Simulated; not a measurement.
# NdO3Ti, PBE +U with spin-orbit coupling: a self-consistent calculation at fixed positions

Program: an electronic-structure code (development build), plane waves with its own PAW datasets. The cell is a known structure type with other elements put in, at an estimated volume. It was generated, and needn't be a real material.

## Input

Lengths are in Å, energies in eV and positions fractional. Keys for the starting density, mixing and convergence are left out.

```yaml
crystal:
  lattice:
    - [3.839746, 0.0, 0.0]
    - [0.0, 3.839746, 0.0]
    - [0.0, 0.0, 3.839746]
  atoms:
    - { symbol: Nd, position: [0.0, 0.0, 0.0], spin: 3, spin_axis: [1.0, 0.0, 0.0] }
    - { symbol: O, position: [0.5, 0.5, 0.0] }
    - { symbol: O, position: [0.0, 0.5, 0.5] }
    - { symbol: O, position: [0.5, 0.0, 0.5] }
    - { symbol: Ti, position: [0.5, 0.5, 0.5], spin: 1, spin_axis: [1.0, 0.0, 0.0] }
kpoints:
  mp_grid: { grid: [5, 5, 5], shift: [0.0, 0.0, 0.0] }
magnetization:
  noncollinear: true
  spin_orbit: true
scf:
  occupations: { method: cold, width: 0.0247 }
hamiltonian:
  pseudopotentials: { kind: paw_fr }
  xc: pbe
  hubbard:
    projectors: all-electron-ortho-atomic
    sites:
      - { species: Nd, l: f, u: 4.76, j: 0.93 }
      - { species: Ti, l: d, u: 3.35, j: 0.9 }
basis:
  ecutwfc: 420
```

## Result

- Free energy: -11547.1862 eV per cell, -2309.4372 eV per atom (its zero depends on the PAW datasets)
- Energy extrapolated to zero smearing: -11547.1863 eV per cell
- Valence electrons: 44
- k-points at the start of the run: 125 (the crystal's symmetry wasn't imposed)
- Spin: spinor wavefunctions
- Total spin moment of the cell: about (-1.4, 0.0, 0.0) μB

Electrons near each atom are the smooth valence density's integral over a sphere (radii in Å: Nd 1.40, O 0.95, Ti 1.40). The spheres may overlap, only waves up to 11 Å⁻¹ are summed, and the values aren't ionic charges. The spin moments are the program's own, under a smooth weight round each atom that overlaps its neighbours', so an atom can show some of a neighbour's spin and they needn't add up to the total.

| Atom | Electrons | Spin moment (x, y, z), μB |
|---|---|---|
| Nd 1 | 11.55 | -0.97, 0.00, 0.00 |
| O 2 | 5.80 | -0.05, 0.00, 0.00 |
| O 3 | 5.80 | -0.04, 0.00, 0.00 |
| O 4 | 5.80 | -0.03, 0.00, 0.00 |
| Ti 5 | 12.49 | -0.30, 0.00, 0.00 |

Eigenvalues of the Hubbard occupation matrices (spin and orbital together):

- Nd 1 4f: 0.00 0.00 0.00 0.00 0.01 0.01 0.01 0.01 0.01 0.01 0.48 0.99 1.00 1.00
- Ti 5 3d: 0.13 0.16 0.18 0.19 0.27 0.27 0.27 0.27 0.28 0.40

Long-wave Fourier components of the smooth valence density, as the integral over the cell of the density times exp(-iG·r), in electrons:

| h k l | d, Å | Re | Im |
|---|---|---|---|
| 0 0 1 | 3.840 | -5.06 | 0.00 |
| 0 1 0 | 3.840 | -5.10 | 0.00 |
| 1 0 0 | 3.840 | -5.07 | 0.00 |
| 0 1 1 | 2.715 | 8.27 | 0.00 |
| 0 1 -1 | 2.715 | 8.27 | 0.00 |
| 1 0 1 | 2.715 | 8.27 | 0.00 |
| 1 0 -1 | 2.715 | 8.27 | 0.00 |
| 1 1 0 | 2.715 | 8.27 | 0.00 |
| 1 -1 0 | 2.715 | 8.27 | 0.00 |
| 1 1 1 | 2.217 | 9.18 | 0.00 |
| 1 1 -1 | 2.217 | 9.18 | 0.00 |
| 1 -1 1 | 2.217 | 9.18 | 0.00 |
| 1 -1 -1 | 2.217 | 9.18 | 0.00 |
| 0 0 2 | 1.920 | 16.1 | 0.00 |

A later search on this cell and these settings reached a lower state, so the state above isn't the ground state. An open f shell has many self-consistent states, and a run often ends in a higher one.
